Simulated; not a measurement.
# Li2Ge2AuO, a composed functional: a self-consistent calculation at fixed positions

Program: an electronic-structure code (development build), plane waves with its own PAW datasets. The cell is a crystal's, with a point defect. It was generated, and needn't be a real material.

## Input

Lengths are in Å, energies in eV and positions fractional. Keys for the starting density, mixing and convergence are left out.

```yaml
crystal:
  lattice:
    - [3.132173, -0.01686, -0.026995]
    - [-0.01686, 3.10162, -0.010032]
    - [-0.059988, -0.022293, 7.004959]
  atoms:
    - { symbol: Li, position: [0.997843, 0.513162, 0.604047] }
    - { symbol: Li, position: [0.477387, 0.934706, 0.388568] }
    - { symbol: Ge, position: [0.997685, 0.021157, 0.991913] }
    - { symbol: Ge, position: [0.479887, 0.519894, 0.001657] }
    - { symbol: Au, position: [0.045323, 0.511626, 0.28441] }
    - { symbol: O, position: [0.530849, 0.022067, 0.725844] }
kpoints:
  mp_grid: { grid: [6, 6, 3], shift: [0.5, 0.0, 0.0] }
magnetization:
  spin_polarized: false
scf:
  occupations: { method: fermi_dirac }
  lower_state_search: "off"
hamiltonian:
  pseudopotentials: { kind: paw }
  xc: { exchange: { rpw86: 0.36, rpbe: 0.64 }, correlation: lda }
basis:
  ecutwfc: 420
```

## Result

- Free energy: -22958.6256 eV per cell, -3826.4376 eV per atom (its zero depends on the PAW datasets)
- Energy extrapolated to zero smearing: -22958.5930 eV per cell
- Valence electrons: 59
- k-points at the start of the run: 54
- Spin: not polarised

Electrons near each atom are the smooth valence density's integral over a sphere (radii in Å: Li 1.40, Ge 1.40, Au 1.40, O 0.95). The spheres may overlap, only waves up to 11 Å⁻¹ are summed, and the values aren't ionic charges.

| Atom | Electrons |
|---|---|
| Li 1 | 3.10 |
| Li 2 | 4.29 |
| Ge 3 | 14.11 |
| Ge 4 | 14.16 |
| Au 5 | 18.44 |
| O 6 | 5.57 |

Long-wave Fourier components of the smooth valence density, as its integral over the cell times exp(-iG·r), in electrons:

| h k l | d, Å | Re | Im |
|---|---|---|---|
| 0 0 1 | 7.004 | 17.0 | -10.7 |
| 0 0 2 | 3.502 | 5.23 | 4.99 |
| 1 0 0 | 3.132 | 7.19 | -3.93 |
| 0 1 0 | 3.101 | -7.61 | 1.12 |
| 1 0 -1 | 2.877 | 2.48 | 11.7 |
| 0 1 -1 | 2.843 | 0.00 | -14.4 |
| 1 0 1 | 2.841 | -5.81 | -12.2 |
| 0 1 1 | 2.829 | 3.75 | 12.7 |
| 1 0 -2 | 2.355 | -5.74 | -1.92 |
| 0 0 3 | 2.335 | 25.2 | 4.77 |
| 0 1 -2 | 2.329 | 5.19 | 0.75 |
| 1 0 2 | 2.315 | -2.52 | 3.14 |
| 0 1 2 | 2.314 | 3.47 | -0.82 |
| 1 -1 0 | 2.216 | 0.84 | 5.33 |

This state isn't known to be the ground state.
